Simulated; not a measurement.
# F6Br2, a composed functional: a self-consistent calculation at fixed positions

Program: an electronic-structure code (development build), plane waves with its own PAW datasets. The cell is a known structure type with other elements put in, at an estimated volume, with no exact symmetry. It was generated, and needn't be a real material.

## Input

Lengths are in Å, energies in eV and positions fractional. Keys for the starting density, mixing and convergence are left out.

```yaml
crystal:
  lattice:
    - [2.54968008, 3.41750127, -0.03608058]
    - [2.65086924, -3.49112492, 0.07944065]
    - [-0.05403839, 0.10475193, -7.00648449]
  atoms:
    - { symbol: F, position: [0.114276, 0.874901, 0.028737] }
    - { symbol: F, position: [0.870308, 0.116197, 0.522114] }
    - { symbol: F, position: [0.563076, 0.433362, 0.787172] }
    - { symbol: F, position: [0.429666, 0.534523, 0.281484] }
    - { symbol: F, position: [0.242507, 0.759189, 0.695752] }
    - { symbol: F, position: [0.754321, 0.24339, 0.191308] }
    - { symbol: Br, position: [0.336326, 0.655131, 0.927116] }
    - { symbol: Br, position: [0.65352, 0.346203, 0.436599] }
kpoints:
  mp_grid: { grid: [5, 4, 3], shift: [0.0, 0.0, 0.5] }
magnetization:
  spin_polarized: false
scf:
  occupations: { method: gaussian, width: 0.1285 }
  lower_state_search: "off"
hamiltonian:
  pseudopotentials: { kind: paw }
  xc: { exchange: { rpbe: 0.56, pbe: 0.44 }, correlation: pbe }
basis:
  ecutwfc: 420
```

## Result

- Free energy: -10419.6264 eV per cell, -1302.4533 eV per atom (its zero depends on the PAW datasets)
- Energy extrapolated to zero smearing: -10419.6264 eV per cell
- Valence electrons: 56
- k-points at the start of the run: 31
- Spin: not polarised

Electrons near each atom are the smooth valence density's integral over a sphere (radii in Å: F 0.96, Br 1.40). The spheres may overlap, only waves up to 11 Å⁻¹ are summed, and the values aren't ionic charges.

| Atom | Electrons |
|---|---|
| F 1 | 6.79 |
| F 2 | 6.78 |
| F 3 | 6.74 |
| F 4 | 6.73 |
| F 5 | 6.68 |
| F 6 | 6.65 |
| Br 7 | 7.47 |
| Br 8 | 7.25 |

Long-wave Fourier components of the smooth valence density, as its integral over the cell times exp(-iG·r), in electrons:

| h k l | d, Å | Re | Im |
|---|---|---|---|
| 0 0 1 | 7.003 | 0.24 | 0.01 |
| 0 1 0 | 4.211 | -6.68 | -0.94 |
| 1 0 0 | 4.097 | -6.21 | 0.05 |
| 0 1 -1 | 3.660 | 8.11 | 7.97 |
| 0 1 1 | 3.559 | -8.60 | 8.28 |
| 1 0 1 | 3.546 | 7.53 | -8.11 |
| 1 0 -1 | 3.526 | -6.86 | -7.64 |
| 0 0 2 | 3.502 | -3.97 | -1.34 |
| 1 -1 0 | 3.452 | -4.75 | -0.95 |
| 1 -1 1 | 3.135 | 4.23 | -8.14 |
| 1 -1 -1 | 3.058 | -4.36 | -6.55 |
| 0 1 -2 | 2.735 | 13.4 | 9.18 |
| 1 0 2 | 2.671 | 13.7 | -7.09 |
| 1 0 -2 | 2.653 | 13.2 | 8.95 |

This state isn't known to be the ground state.
